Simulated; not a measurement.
# PbTiO3, r2SCANh: a self-consistent calculation at fixed positions

Program: an electronic-structure code (development build), plane waves with its own PAW datasets. The cell matches entry 2107523 of the Crystallography Open Database, at 0.960 times its volume per atom.

## Input

Lengths are in Å, energies in eV and positions fractional. Keys for the starting density, mixing and convergence are left out.

```yaml
crystal:
  lattice:
    - [3.85925857, 0.0, 0.0]
    - [0.0, 3.85925857, 0.0]
    - [0.0, 0.0, 4.0690084]
  atoms:
    - { symbol: Pb, position: [0.0, 0.0, 0.0], spin: 0.0 }
    - { symbol: Ti, position: [0.5, 0.5, 0.5347], spin: 1.0 }
    - { symbol: O, position: [0.5, 0.5, 0.102], spin: 0.0 }
    - { symbol: O, position: [0.5, 0.0, 0.605], spin: 0.0 }
    - { symbol: O, position: [0.0, 0.5, 0.605], spin: 0.0 }
kpoints:
  mp_grid: { grid: [3, 3, 3], shift: [0, 0, 0] }
magnetization:
  spin_polarized: true
scf:
  occupations: { method: cold, width: 0.2441 }
hamiltonian:
  pseudopotentials: { kind: paw }
  xc: r2scanh
basis:
  ecutwfc: 500
```

## Result

The hybrid ran on the mesh above. Its free energy and density were then corrected to a 5×5×5 mesh, by adding the change that an r2SCAN run showed between the two meshes.

- Free energy: -16133.6743 eV per cell, -3226.7349 eV per atom (its zero depends on the PAW datasets)
- Valence electrons: 44
- k-points at the start of the run: 6
- Spin: collinear, with every site's spin moment under 0.01 μB

Electrons near each atom are the smooth valence density's integral over a sphere (radii in Å: Pb 1.40, Ti 1.40, O 0.95). The spheres may overlap, only waves up to 11 Å⁻¹ are summed, and the values aren't ionic charges.

| Atom | Electrons |
|---|---|
| Pb 1 | 11.84 |
| Ti 2 | 12.17 |
| O 3 | 5.77 |
| O 4 | 5.79 |
| O 5 | 5.79 |

Long-wave Fourier components of the smooth valence density, as its integral over the cell times exp(-iG·r), in electrons:

| h k l | d, Å | Re | Im |
|---|---|---|---|
| 0 0 1 | 4.069 | -3.00 | 5.07 |
| 0 1 0 | 3.859 | -4.31 | 0.00 |
| 1 0 0 | 3.859 | -4.31 | 0.00 |
| 0 1 1 | 2.800 | 10.1 | 1.11 |
| 0 1 -1 | 2.800 | 10.1 | -1.11 |
| 1 0 1 | 2.800 | 10.1 | 1.11 |
| 1 0 -1 | 2.800 | 10.1 | -1.11 |
| 1 1 0 | 2.729 | 9.06 | 0.00 |
| 1 -1 0 | 2.729 | 9.06 | 0.00 |
| 1 1 1 | 2.266 | 8.43 | -5.40 |
| 1 1 -1 | 2.266 | 8.43 | 5.40 |
| 1 -1 1 | 2.266 | 8.43 | -5.40 |
| 1 -1 -1 | 2.266 | 8.43 | 5.40 |
| 0 0 2 | 2.034 | 11.2 | -11.2 |

This state isn't known to be the ground state. A hybrid can settle in a wrong state on a partly filled d or f shell, so these values are doubtful.
